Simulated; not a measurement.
# ScN, PBE: a self-consistent calculation at fixed positions

Program: an electronic-structure code (development build), plane waves with its own PAW datasets. The cell matches entry 1011317 of the Crystallography Open Database, at 1.005 times its volume per atom.

## Input

Lengths are in Å, energies in eV and positions fractional. Keys for the starting density, mixing and convergence are left out.

```yaml
crystal:
  lattice:
    - [0.0, 2.223769, 2.223769]
    - [2.223769, 0.0, 2.223769]
    - [2.223769, 2.223769, 0.0]
  atoms:
    - { symbol: Sc, position: [0.0, 0.0, 0.0] }
    - { symbol: "N", position: [0.5, 0.5, 0.5] }
kpoints:
  mp_grid: { grid: [7, 7, 7], shift: [0.0, 0.0, 0.0] }
magnetization:
  spin_polarized: false
scf:
  occupations: { method: cold, width: 0.1355 }
  lower_state_search: "off"
hamiltonian:
  pseudopotentials: { kind: paw }
  xc: pbe
basis:
  ecutwfc: 420
```

## Result

- Free energy: -2523.5959 eV per cell, -1261.7979 eV per atom (its zero depends on the PAW datasets)
- Energy extrapolated to zero smearing: -2523.5955 eV per cell
- Valence electrons: 16
- k-points at the start of the run: 20
- Spin: not polarised

Electrons near each atom are the smooth valence density's integral over a sphere (radii in Å: Sc 1.40, N 1.02). The spheres may overlap, only waves up to 11 Å⁻¹ are summed, and the values aren't ionic charges.

| Atom | Electrons |
|---|---|
| Sc 1 | 10.07 |
| N 2 | 4.95 |

Long-wave Fourier components of the smooth valence density, as its integral over the cell times exp(-iG·r), in electrons:

| h k l | d, Å | Re | Im |
|---|---|---|---|
| 0 0 1 | 2.568 | 2.48 | 0.00 |
| 0 1 0 | 2.568 | 2.48 | 0.00 |
| 1 0 0 | 2.568 | 2.48 | 0.00 |
| 1 1 1 | 2.568 | 2.48 | 0.00 |
| 0 1 1 | 2.224 | 7.21 | 0.00 |
| 1 0 1 | 2.224 | 7.21 | 0.00 |
| 1 1 0 | 2.224 | 7.21 | 0.00 |
| 0 1 -1 | 1.572 | 3.81 | 0.00 |
| 1 0 -1 | 1.572 | 3.81 | 0.00 |
| 1 1 2 | 1.572 | 3.81 | 0.00 |
| 1 2 1 | 1.572 | 3.81 | 0.00 |
| 1 -1 0 | 1.572 | 3.81 | 0.00 |
| 2 1 1 | 1.572 | 3.81 | 0.00 |
| 0 1 2 | 1.341 | 1.08 | 0.00 |

This state isn't known to be the ground state.
